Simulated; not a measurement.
# O6Sr2Fe2, a composed functional: a self-consistent calculation at fixed positions

Program: an electronic-structure code (development build), plane waves with its own PAW datasets. The cell is a known structure type with other elements put in, at an estimated volume. It was generated, and needn't be a real material.

## Input

Lengths are in Å, energies in eV and positions fractional. Keys for the starting density, mixing and convergence are left out.

```yaml
crystal:
  lattice:
    - [5.5111986, 0.0, 0.0]
    - [-2.7555993, 4.77284191, 0.0]
    - [0.0, 0.0, 4.65605424]
  atoms:
    - { symbol: O, position: [0.1495, 0.299, 0.25] }
    - { symbol: O, position: [0.8505, 0.1495, 0.75] }
    - { symbol: O, position: [0.701, 0.8505, 0.25] }
    - { symbol: O, position: [0.8505, 0.701, 0.75] }
    - { symbol: O, position: [0.1495, 0.8505, 0.25] }
    - { symbol: O, position: [0.299, 0.1495, 0.75] }
    - { symbol: Sr, position: [0.3333, 0.6667, 0.75] }
    - { symbol: Sr, position: [0.6666, 0.3333, 0.25] }
    - { symbol: Fe, position: [0.0, 0.0, 0.0] }
    - { symbol: Fe, position: [0.0, 0.0, 0.5] }
kpoints:
  mp_grid: { grid: [4, 4, 4], shift: [0.0, 0.0, 0.0] }
magnetization:
  spin_polarized: false
scf:
  occupations: { method: fermi_dirac }
  lower_state_search: "off"
hamiltonian:
  pseudopotentials: { kind: paw }
  xc: { exchange: r2scan, correlation: pbesol }
basis:
  ecutwfc: 500
```

## Result

- Free energy: -19528.5675 eV per cell, -1952.8568 eV per atom (its zero depends on the PAW datasets)
- Energy extrapolated to zero smearing: -19528.4454 eV per cell
- Valence electrons: 88
- k-points at the start of the run: 21
- Spin: not polarised

Electrons near each atom are the smooth valence density's integral over a sphere (radii in Å: O 0.95, Sr 1.40, Fe 1.40). The spheres may overlap, only waves up to 11 Å⁻¹ are summed, and the values aren't ionic charges.

| Atom | Electrons |
|---|---|
| O 1 | 5.76 |
| O 2 | 5.76 |
| O 3 | 5.76 |
| O 4 | 5.76 |
| O 5 | 5.76 |
| O 6 | 5.76 |
| Sr 7 | 7.94 |
| Sr 8 | 7.94 |
| Fe 9 | 18.03 |
| Fe 10 | 18.03 |

Long-wave Fourier components of the smooth valence density, as the integral over the cell of the density times exp(-iG·r), in electrons:

| h k l | d, Å | Re | Im |
|---|---|---|---|
| 0 1 0 | 4.773 | 29.8 | 0.00 |
| 1 0 0 | 4.773 | 29.8 | 0.00 |
| 1 -1 0 | 4.773 | 29.8 | 0.00 |
| 0 1 1 | 3.333 | -2.58 | 0.00 |
| 0 1 -1 | 3.333 | 2.58 | 0.00 |
| 1 0 1 | 3.333 | 2.58 | 0.00 |
| 1 0 -1 | 3.333 | -2.58 | 0.00 |
| 1 -1 1 | 3.333 | -2.58 | 0.00 |
| 1 -1 -1 | 3.333 | 2.58 | 0.00 |
| 1 1 0 | 2.756 | 22.0 | 0.00 |
| 1 -2 0 | 2.756 | 22.0 | 0.00 |
| 2 -1 0 | 2.756 | 22.0 | 0.01 |
| 0 2 0 | 2.386 | 5.35 | 0.00 |
| 2 0 0 | 2.386 | 5.35 | 0.00 |

This state isn't known to be the ground state. Spin polarisation was switched off, and a magnetic state may lie much lower.
